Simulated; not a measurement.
# TmIn, PBE: a self-consistent calculation at fixed positions

Program: an electronic-structure code (development build), plane waves with its own PAW datasets. The cell is a known structure type with other elements put in, at an estimated volume. It was generated, and needn't be a real material.

## Input

Lengths are in Å, energies in eV and positions fractional. Keys for the starting density, mixing and convergence are left out.

```yaml
crystal:
  lattice:
    - [3.641265, 0.0, 0.0]
    - [0.0, 3.641265, 0.0]
    - [0.0, 0.0, 3.641265]
  atoms:
    - { symbol: Tm, position: [0.5, 0.5, 0.5] }
    - { symbol: In, position: [0.0, 0.0, 0.0] }
kpoints:
  mp_grid: { grid: [5, 5, 5], shift: [0.0, 0.0, 0.0] }
magnetization:
  spin_polarized: false
scf:
  occupations: { method: tetrahedron }
  lower_state_search: "off"
hamiltonian:
  pseudopotentials: { kind: paw }
  xc: pbe
basis:
  ecutwfc: 420
```

## Result

- Free energy: -18509.8834 eV per cell, -9254.9417 eV per atom (its zero depends on the PAW datasets)
- Valence electrons: 36
- k-points at the start of the run: 10
- Spin: not polarised

Electrons near each atom are the smooth valence density's integral over a sphere (radii in Å: Tm 1.40, In 1.40). The spheres may overlap, only waves up to 11 Å⁻¹ are summed, and the values aren't ionic charges.

| Atom | Electrons |
|---|---|
| Tm 1 | 20.90 |
| In 2 | 11.71 |

Long-wave Fourier components of the smooth valence density, as its integral over the cell times exp(-iG·r), in electrons:

| h k l | d, Å | Re | Im |
|---|---|---|---|
| 0 0 1 | 3.641 | -8.59 | 0.00 |
| 0 1 0 | 3.641 | -8.59 | 0.00 |
| 1 0 0 | 3.641 | -8.59 | 0.00 |
| 0 1 1 | 2.575 | 20.8 | 0.00 |
| 0 1 -1 | 2.575 | 20.8 | 0.00 |
| 1 0 1 | 2.575 | 20.8 | 0.00 |
| 1 0 -1 | 2.575 | 20.8 | 0.00 |
| 1 1 0 | 2.575 | 20.8 | 0.00 |
| 1 -1 0 | 2.575 | 20.8 | 0.00 |
| 1 1 1 | 2.102 | -7.29 | 0.00 |
| 1 1 -1 | 2.102 | -7.29 | 0.00 |
| 1 -1 1 | 2.102 | -7.29 | 0.00 |
| 1 -1 -1 | 2.102 | -7.29 | 0.00 |
| 0 0 2 | 1.821 | 14.7 | 0.00 |

This state isn't known to be the ground state.
